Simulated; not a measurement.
# Li3TeBi2, PBE: a self-consistent calculation at fixed positions

Program: an electronic-structure code (development build), plane waves with its own PAW datasets. The cell is a known structure type with other elements put in, at an estimated volume. It was generated, and needn't be a real material.

## Input

Lengths are in Å, energies in eV and positions fractional. Keys for the starting density, mixing and convergence are left out.

```yaml
crystal:
  lattice:
    - [2.366798, 4.099413, 0.0]
    - [-2.366798, 4.099413, 0.0]
    - [0.0, 0.0, 7.539865]
  atoms:
    - { symbol: Li, position: [0.3333, 0.3334, 0.641] }
    - { symbol: Li, position: [0.6667, 0.6666, 0.359] }
    - { symbol: Li, position: [0.0, 0.0, 0.5] }
    - { symbol: Te, position: [0.0, 0.0, 0.0] }
    - { symbol: Bi, position: [0.3333, 0.3334, 0.25062] }
    - { symbol: Bi, position: [0.6667, 0.6666, 0.74938] }
kpoints:
  mp_grid: { grid: [5, 5, 3], shift: [0.0, 0.0, 0.5] }
magnetization:
  spin_polarized: false
scf:
  occupations: { method: gaussian, width: 0.2812 }
  lower_state_search: "off"
hamiltonian:
  pseudopotentials: { kind: paw }
  xc: pbe
basis:
  ecutwfc: 420
```

## Result

- Free energy: -32388.2958 eV per cell, -5398.0493 eV per atom (its zero depends on the PAW datasets)
- Energy extrapolated to zero smearing: -32388.2437 eV per cell
- Valence electrons: 55
- k-points at the start of the run: 24
- Spin: not polarised

Electrons near each atom are the smooth valence density's integral over a sphere (radii in Å: Li 1.40, Te 1.40, Bi 1.40). The spheres may overlap, only waves up to 11 Å⁻¹ are summed, and the values aren't ionic charges.

| Atom | Electrons |
|---|---|
| Li 1 | 2.68 |
| Li 2 | 2.68 |
| Li 3 | 2.49 |
| Te 4 | 13.91 |
| Bi 5 | 12.85 |
| Bi 6 | 12.85 |

Long-wave Fourier components of the smooth valence density, as its integral over the cell times exp(-iG·r), in electrons:

| h k l | d, Å | Re | Im |
|---|---|---|---|
| 0 0 1 | 7.540 | 8.30 | 0.00 |
| 0 1 0 | 4.099 | 1.27 | 0.00 |
| 1 0 0 | 4.099 | 1.28 | 0.00 |
| 1 1 0 | 4.099 | 1.28 | 0.00 |
| 0 0 2 | 3.770 | -7.11 | 0.00 |
| 0 1 1 | 3.602 | -3.47 | 0.00 |
| 0 1 -1 | 3.602 | 23.7 | 0.00 |
| 1 0 1 | 3.602 | -3.47 | 0.00 |
| 1 0 -1 | 3.602 | 23.7 | 0.00 |
| 1 1 1 | 3.602 | 23.7 | 0.00 |
| 1 1 -1 | 3.602 | -3.47 | 0.00 |
| 0 1 2 | 2.775 | 15.1 | 0.00 |
| 0 1 -2 | 2.775 | 20.8 | 0.00 |
| 1 0 2 | 2.775 | 15.1 | 0.00 |

This state isn't known to be the ground state.
